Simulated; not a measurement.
# Hg2LuSi2, a composed functional: a self-consistent calculation at fixed positions

Program: an electronic-structure code (development build), plane waves with its own PAW datasets. The cell is a known structure type with other elements put in, at an estimated volume. It was generated, and needn't be a real material.

## Input

Lengths are in Å, energies in eV and positions fractional. Keys for the starting density, mixing and convergence are left out.

```yaml
crystal:
  lattice:
    - [0.0, 4.550026, 0.0]
    - [4.550026, 0.0, 0.0]
    - [2.275013, 2.275013, -5.473848]
  atoms:
    - { symbol: Hg, position: [0.75, 0.25, 0.5] }
    - { symbol: Hg, position: [0.25, 0.75, 0.5] }
    - { symbol: Lu, position: [0.0, 0.0, 0.0] }
    - { symbol: Si, position: [0.3881, 0.3881, 0.2238] }
    - { symbol: Si, position: [0.6119, 0.6119, 0.7762] }
kpoints:
  mp_grid: { grid: [4, 4, 4], shift: [0.0, 0.0, 0.0] }
magnetization:
  spin_polarized: false
scf:
  occupations: { method: methfessel_paxton, width: 0.1114 }
  lower_state_search: "off"
hamiltonian:
  pseudopotentials: { kind: paw }
  xc: { exchange: r2scan, correlation: pbesol }
basis:
  ecutwfc: 500
```

## Result

- Free energy: -43720.7440 eV per cell, -8744.1488 eV per atom (its zero depends on the PAW datasets)
- Energy extrapolated to zero smearing: -43720.7424 eV per cell
- Valence electrons: 73
- k-points at the start of the run: 13
- Spin: not polarised

Electrons near each atom are the smooth valence density's integral over a sphere (radii in Å: Hg 1.40, Lu 1.40, Si 1.40). The spheres may overlap, only waves up to 11 Å⁻¹ are summed, and the values aren't ionic charges.

| Atom | Electrons |
|---|---|
| Hg 1 | 18.69 |
| Hg 2 | 18.69 |
| Lu 3 | 22.55 |
| Si 4 | 3.26 |
| Si 5 | 3.26 |

Long-wave Fourier components of the smooth valence density, as its integral over the cell times exp(-iG·r), in electrons:

| h k l | d, Å | Re | Im |
|---|---|---|---|
| 0 0 1 | 5.474 | -11.7 | 0.00 |
| 0 1 0 | 4.202 | 16.7 | 0.00 |
| 0 1 1 | 4.202 | 16.7 | 0.00 |
| 1 0 0 | 4.202 | 16.7 | 0.00 |
| 1 0 1 | 4.202 | 16.7 | 0.00 |
| 1 1 1 | 3.217 | -6.26 | 0.00 |
| 1 -1 0 | 3.217 | -6.26 | 0.00 |
| 0 1 2 | 2.847 | 17.5 | 0.00 |
| 0 1 -1 | 2.847 | 17.5 | 0.00 |
| 1 0 2 | 2.847 | 17.5 | 0.00 |
| 1 0 -1 | 2.847 | 17.5 | 0.00 |
| 1 1 0 | 2.774 | 39.9 | 0.00 |
| 1 1 2 | 2.774 | 39.9 | 0.00 |
| 1 -1 1 | 2.774 | 39.9 | 0.00 |

This state isn't known to be the ground state.
